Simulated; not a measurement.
# Si2Mo10B4, a composed functional: a self-consistent calculation at fixed positions

Program: an electronic-structure code (development build), plane waves with its own PAW datasets. The cell is strained, with displaced atoms. It was generated, and needn't be a real material.

## Input

Lengths are in Å, energies in eV and positions fractional. Keys for the starting density, mixing and convergence are left out.

```yaml
crystal:
  lattice:
    - [-0.011122, 6.033703, -0.096516]
    - [5.783243, -0.011122, -0.150631]
    - [3.024242, 3.099829, -5.904333]
  atoms:
    - { symbol: Si, position: [0.249566, 0.243333, 0.502065] }
    - { symbol: Si, position: [0.750714, 0.75511, 0.500781] }
    - { symbol: Mo, position: [0.808896, 0.294613, 0.719164] }
    - { symbol: Mo, position: [0.297123, 0.479852, 0.714442] }
    - { symbol: Mo, position: [0.480048, 0.975298, 0.711755] }
    - { symbol: Mo, position: [0.974318, 0.792067, 0.718799] }
    - { symbol: Mo, position: [0.697169, 0.516446, 0.286945] }
    - { symbol: Mo, position: [0.194031, 0.706241, 0.282497] }
    - { symbol: Mo, position: [0.017416, 0.192902, 0.286202] }
    - { symbol: Mo, position: [0.514495, 0.011676, 0.293527] }
    - { symbol: Mo, position: [0.001831, 0.995386, 0.004008] }
    - { symbol: Mo, position: [0.492039, 0.499256, 0.004068] }
    - { symbol: B, position: [0.875186, 0.366512, 3.5e-05] }
    - { symbol: B, position: [0.373027, 0.126741, 0.002145] }
    - { symbol: B, position: [0.120756, 0.626847, 0.995566] }
    - { symbol: B, position: [0.616809, 0.86946, 0.010027] }
kpoints:
  mp_grid: { grid: [4, 4, 3], shift: [0.5, 0.5, 0.0] }
magnetization:
  spin_polarized: false
scf:
  occupations: { method: fermi_dirac }
  lower_state_search: "off"
hamiltonian:
  pseudopotentials: { kind: paw }
  xc: { exchange: { slater: 0.22, pbe: 0.78 }, correlation: pbe }
basis:
  ecutwfc: 420
```

## Result

- Free energy: -51083.4650 eV per cell, -3192.7166 eV per atom (its zero depends on the PAW datasets)
- Energy extrapolated to zero smearing: -51083.2997 eV per cell
- Valence electrons: 160
- k-points at the start of the run: 24
- Spin: not polarised

Electrons near each atom are the smooth valence density's integral over a sphere (radii in Å: Si 1.40, Mo 1.40, B 1.15). The spheres may overlap, only waves up to 11 Å⁻¹ are summed, and the values aren't ionic charges.

| Atom | Electrons |
|---|---|
| Si 1 | 4.15 |
| Si 2 | 4.21 |
| Mo 3 | 12.88 |
| Mo 4 | 12.90 |
| Mo 5 | 12.89 |
| Mo 6 | 12.93 |
| Mo 7 | 12.88 |
| Mo 8 | 12.95 |
| Mo 9 | 12.94 |
| Mo 10 | 12.89 |
| Mo 11 | 13.14 |
| Mo 12 | 13.08 |
| B 13 | 3.09 |
| B 14 | 3.08 |
| B 15 | 3.10 |
| B 16 | 3.07 |

Long-wave Fourier components of the smooth valence density, as its integral over the cell times exp(-iG·r), in electrons:

| h k l | d, Å | Re | Im |
|---|---|---|---|
| 0 0 1 | 5.773 | 6.56 | -0.44 |
| 1 0 1 | 5.416 | 0.70 | -0.03 |
| 1 0 0 | 5.278 | 0.96 | -0.77 |
| 0 1 1 | 5.274 | -0.66 | -0.96 |
| 0 1 0 | 5.067 | 0.94 | 1.25 |
| 1 -1 0 | 4.183 | -2.84 | 0.54 |
| 1 1 1 | 4.162 | -2.06 | -1.27 |
| 1 1 2 | 3.473 | 16.0 | 0.90 |
| 1 -1 -1 | 3.410 | 17.4 | 0.75 |
| 1 -1 1 | 3.364 | 14.2 | -1.12 |
| 1 0 2 | 3.292 | -2.26 | -0.50 |
| 1 1 0 | 3.287 | 14.5 | -0.34 |
| 0 1 2 | 3.280 | 0.58 | -0.06 |
| 1 0 -1 | 3.199 | 0.95 | -1.03 |

This state isn't known to be the ground state.
